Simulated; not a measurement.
# Rb4O12Cl5, a composed functional: a self-consistent calculation at fixed positions

Program: an electronic-structure code (development build), plane waves with its own PAW datasets. The cell is a crystal's, with a point defect. It was generated, and needn't be a real material.

## Input

Lengths are in Å, energies in eV and positions fractional. Keys for the starting density, mixing and convergence are left out.

```yaml
crystal:
  lattice:
    - [3.245931, 5.582035, -0.050544]
    - [-6.522476, 3.686832, 5.72467]
    - [3.204952, -1.889219, 5.691306]
  atoms:
    - { symbol: Rb, position: [0.007999, 0.996035, 0.980238] }
    - { symbol: Rb, position: [0.008895, 0.502342, 0.993125] }
    - { symbol: Rb, position: [0.51344, 0.989982, 0.491607] }
    - { symbol: Rb, position: [0.504422, 0.477837, 0.498062] }
    - { symbol: O, position: [0.999688, 0.070513, 0.537261] }
    - { symbol: O, position: [0.016327, 0.577728, 0.535081] }
    - { symbol: O, position: [0.494003, 0.085365, 0.982021] }
    - { symbol: O, position: [0.513938, 0.57146, 0.016459] }
    - { symbol: O, position: [0.185238, 0.247546, 0.328423] }
    - { symbol: O, position: [0.20235, 0.770982, 0.348938] }
    - { symbol: O, position: [0.721317, 0.257541, 0.83527] }
    - { symbol: O, position: [0.712131, 0.758119, 0.819375] }
    - { symbol: O, position: [0.309172, 0.250479, 0.829361] }
    - { symbol: O, position: [0.311368, 0.778257, 0.82202] }
    - { symbol: O, position: [0.779227, 0.264146, 0.335641] }
    - { symbol: O, position: [0.800732, 0.76401, 0.340458] }
    - { symbol: Cl, position: [0.968756, 0.209867, 0.477106] }
    - { symbol: Cl, position: [0.984314, 0.73732, 0.452705] }
    - { symbol: Cl, position: [0.493799, 0.224829, 0.96192] }
    - { symbol: Cl, position: [0.543253, 0.724842, 0.959504] }
    - { symbol: Cl, position: [0.013303, 0.754668, 0.743453] }
kpoints:
  mp_grid: { grid: [3, 2, 3], shift: [0.5, 0.0, 0.0] }
magnetization:
  spin_polarized: false
scf:
  occupations: { method: fermi_dirac, width: 0.1084 }
  lower_state_search: "off"
hamiltonian:
  pseudopotentials: { kind: paw }
  xc: { exchange: { rpbe: 0.4, pbe: 0.6 }, correlation: pbe }
total_charge: -1
basis:
  ecutwfc: 420
```

## Result

- Free energy: -25270.7059 eV per cell, -1203.3669 eV per atom (its zero depends on the PAW datasets)
- Energy extrapolated to zero smearing: -25270.6469 eV per cell
- Valence electrons: 144
- k-points at the start of the run: 10
- Spin: not polarised

Electrons near each atom are the smooth valence density's integral over a sphere (radii in Å: Rb 1.40, O 0.95, Cl 1.28). The spheres may overlap, only waves up to 11 Å⁻¹ are summed, and the values aren't ionic charges.

| Atom | Electrons |
|---|---|
| Rb 1 | 7.48 |
| Rb 2 | 7.48 |
| Rb 3 | 7.45 |
| Rb 4 | 7.44 |
| O 5 | 6.09 |
| O 6 | 5.77 |
| O 7 | 6.23 |
| O 8 | 5.89 |
| O 9 | 5.57 |
| O 10 | 5.72 |
| O 11 | 5.60 |
| O 12 | 5.96 |
| O 13 | 5.87 |
| O 14 | 5.57 |
| O 15 | 5.68 |
| O 16 | 6.00 |
| Cl 17 | 8.47 |
| Cl 18 | 9.00 |
| Cl 19 | 9.23 |
| Cl 20 | 8.38 |
| Cl 21 | 6.76 |

Long-wave Fourier components of the smooth valence density, as its integral over the cell times exp(-iG·r), in electrons:

| h k l | d, Å | Re | Im |
|---|---|---|---|
| 0 1 0 | 9.403 | 2.98 | 6.20 |
| 0 0 1 | 6.781 | -1.53 | 10.7 |
| 1 0 0 | 6.457 | 6.43 | 2.93 |
| 0 1 1 | 5.702 | -6.78 | 0.29 |
| 1 -1 0 | 5.357 | 1.40 | -8.70 |
| 0 1 -1 | 5.318 | 3.93 | -3.27 |
| 1 1 0 | 5.289 | 1.06 | 5.71 |
| 0 2 0 | 4.701 | -29.5 | -14.3 |
| 1 0 -1 | 4.696 | -21.9 | 5.65 |
| 1 0 1 | 4.655 | -20.9 | -6.75 |
| 1 -1 -1 | 4.308 | -3.02 | -0.46 |
| 1 1 1 | 4.241 | -7.95 | -2.78 |
| 1 -1 1 | 4.107 | 6.17 | -1.94 |
| 1 1 -1 | 4.103 | 0.88 | -1.60 |

This state isn't known to be the ground state.
